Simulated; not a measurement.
# Mn2Ge2S4Br2, r2SCAN: a self-consistent calculation at fixed positions

Program: an electronic-structure code (development build), plane waves with its own PAW datasets. The cell is a known structure type with other elements put in, at an estimated volume. It was generated, and needn't be a real material.

## Input

Lengths are in Å, energies in eV and positions fractional. Keys for the starting density, mixing and convergence are left out.

```yaml
crystal:
  lattice:
    - [0.0, 3.728625, 0.0]
    - [6.133365, -1.864312, 0.0]
    - [0.161968, 0.0, -9.27924]
  atoms:
    - { symbol: Mn, position: [0.0, 0.0, 0.5] }
    - { symbol: Ge, position: [0.291, 0.582, 0.8094] }
    - { symbol: Ge, position: [0.709, 0.418, 0.1906] }
    - { symbol: S, position: [0.924, 0.848, 0.757] }
    - { symbol: S, position: [0.076, 0.152, 0.243] }
    - { symbol: Br, position: [0.366, 0.732, 0.4299] }
    - { symbol: Br, position: [0.634, 0.268, 0.5701] }
    - { symbol: S, position: [0.36, 0.72, 0.04884] }
    - { symbol: S, position: [0.64, 0.28, 0.95116] }
    - { symbol: Mn, position: [0.0, 0.0, 0.0] }
kpoints:
  mp_grid: { grid: [5, 3, 2], shift: [0.0, 0.5, 0.0] }
magnetization:
  spin_polarized: false
scf:
  occupations: { method: fermi_dirac }
  lower_state_search: "off"
hamiltonian:
  pseudopotentials: { kind: paw }
  xc: r2scan
basis:
  ecutwfc: 500
```

## Result

- Free energy: -25624.1410 eV per cell, -2562.4141 eV per atom (its zero depends on the PAW datasets)
- Energy extrapolated to zero smearing: -25623.9077 eV per cell
- Valence electrons: 96
- k-points at the start of the run: 16
- Spin: not polarised

Electrons near each atom are the smooth valence density's integral over a sphere (radii in Å: Mn 1.40, Ge 1.40, S 1.32, Br 1.40). The spheres may overlap, only waves up to 11 Å⁻¹ are summed, and the values aren't ionic charges.

| Atom | Electrons |
|---|---|
| Mn 1 | 14.16 |
| Ge 2 | 12.65 |
| Ge 3 | 12.65 |
| S 4 | 5.31 |
| S 5 | 5.31 |
| Br 6 | 6.08 |
| Br 7 | 6.08 |
| S 8 | 5.28 |
| S 9 | 5.28 |
| Mn 10 | 14.17 |

Long-wave Fourier components of the smooth valence density, as its integral over the cell times exp(-iG·r), in electrons:

| h k l | d, Å | Re | Im |
|---|---|---|---|
| 0 0 1 | 9.279 | 9.09 | 0.00 |
| 0 1 0 | 6.132 | 7.85 | 0.00 |
| 0 1 1 | 5.158 | -19.1 | 0.00 |
| 0 1 -1 | 5.075 | 3.32 | 0.00 |
| 0 0 2 | 4.640 | 12.7 | 0.00 |
| 0 1 2 | 3.732 | 21.4 | 0.00 |
| 0 1 -2 | 3.669 | 40.4 | 0.00 |
| 1 0 0 | 3.567 | 14.0 | 0.00 |
| 1 -1 0 | 3.567 | 14.0 | 0.00 |
| 1 0 1 | 3.336 | 10.6 | 0.00 |
| 1 -1 -1 | 3.336 | 10.6 | 0.00 |
| 1 -1 1 | 3.324 | -13.1 | 0.00 |
| 1 0 -1 | 3.324 | -13.1 | 0.00 |
| 0 0 3 | 3.093 | -16.4 | 0.00 |

This state isn't known to be the ground state.
